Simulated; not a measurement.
# Rh6As4Yb, r2SCAN: a self-consistent calculation at fixed positions

Program: an electronic-structure code (development build), plane waves with its own PAW datasets. The cell matches entry 1522257 of the Crystallography Open Database, at 0.985 times its volume per atom.

## Input

Lengths are in Å, energies in eV and positions fractional. Keys for the starting density, mixing and convergence are left out.

```yaml
crystal:
  lattice:
    - [7.169643, 0.0, 0.0]
    - [-3.584821, 6.209094, 0.0]
    - [0.0, 0.0, 3.735059]
  atoms:
    - { symbol: Rh, position: [0.1996, 0.8004, 0.5] }
    - { symbol: Rh, position: [0.6008, 0.8004, 0.5] }
    - { symbol: Rh, position: [0.1996, 0.3992, 0.5] }
    - { symbol: As, position: [0.8119, 0.1881, 0.5] }
    - { symbol: As, position: [0.3762, 0.1881, 0.5] }
    - { symbol: As, position: [0.8119, 0.6238, 0.5] }
    - { symbol: As, position: [0.3333, 0.6667, 0.0] }
    - { symbol: Yb, position: [0.0, 0.0, 0.0] }
    - { symbol: Rh, position: [0.5345, 0.4655, 0.0] }
    - { symbol: Rh, position: [0.931, 0.4655, 0.0] }
    - { symbol: Rh, position: [0.5345, 0.069, 0.0] }
kpoints:
  mp_grid: { grid: [3, 3, 5], shift: [0.0, 0.0, 0.5] }
magnetization:
  spin_polarized: false
scf:
  occupations: { method: fermi_dirac }
  lower_state_search: standard
hamiltonian:
  pseudopotentials: { kind: paw }
  xc: r2scan
basis:
  ecutwfc: 500
```

## Result

- Free energy: -71763.8788 eV per cell, -6523.9890 eV per atom (its zero depends on the PAW datasets)
- Energy extrapolated to zero smearing: -71763.7435 eV per cell
- Valence electrons: 186
- k-points at the start of the run: 12
- Spin: not polarised

Electrons near each atom are the smooth valence density's integral over a sphere (radii in Å: Rh 1.40, As 1.40, Yb 1.40). The spheres may overlap, only waves up to 11 Å⁻¹ are summed, and the values aren't ionic charges.

| Atom | Electrons |
|---|---|
| Rh 1 | 16.60 |
| Rh 2 | 16.60 |
| Rh 3 | 16.60 |
| As 4 | 14.56 |
| As 5 | 14.56 |
| As 6 | 14.56 |
| As 7 | 14.76 |
| Yb 8 | 22.12 |
| Rh 9 | 16.50 |
| Rh 10 | 16.50 |
| Rh 11 | 16.50 |

Long-wave Fourier components of the smooth valence density, as its integral over the cell times exp(-iG·r), in electrons:

| h k l | d, Å | Re | Im |
|---|---|---|---|
| 0 1 0 | 6.209 | -3.14 | 3.13 |
| 1 0 0 | 6.209 | -3.14 | -3.13 |
| 1 -1 0 | 6.209 | -3.14 | 3.12 |
| 0 0 1 | 3.735 | -4.39 | 0.00 |
| 1 1 0 | 3.585 | 4.90 | 0.00 |
| 1 -2 0 | 3.585 | 4.90 | 0.01 |
| 2 -1 0 | 3.585 | 4.90 | 0.01 |
| 0 1 1 | 3.201 | 1.51 | -3.37 |
| 0 1 -1 | 3.201 | 1.51 | -3.37 |
| 1 0 1 | 3.201 | 1.51 | 3.37 |
| 1 0 -1 | 3.201 | 1.51 | 3.37 |
| 1 -1 1 | 3.201 | 1.50 | -3.37 |
| 1 -1 -1 | 3.201 | 1.50 | -3.37 |
| 0 2 0 | 3.104 | 9.83 | -8.94 |

This state isn't known to be the ground state.
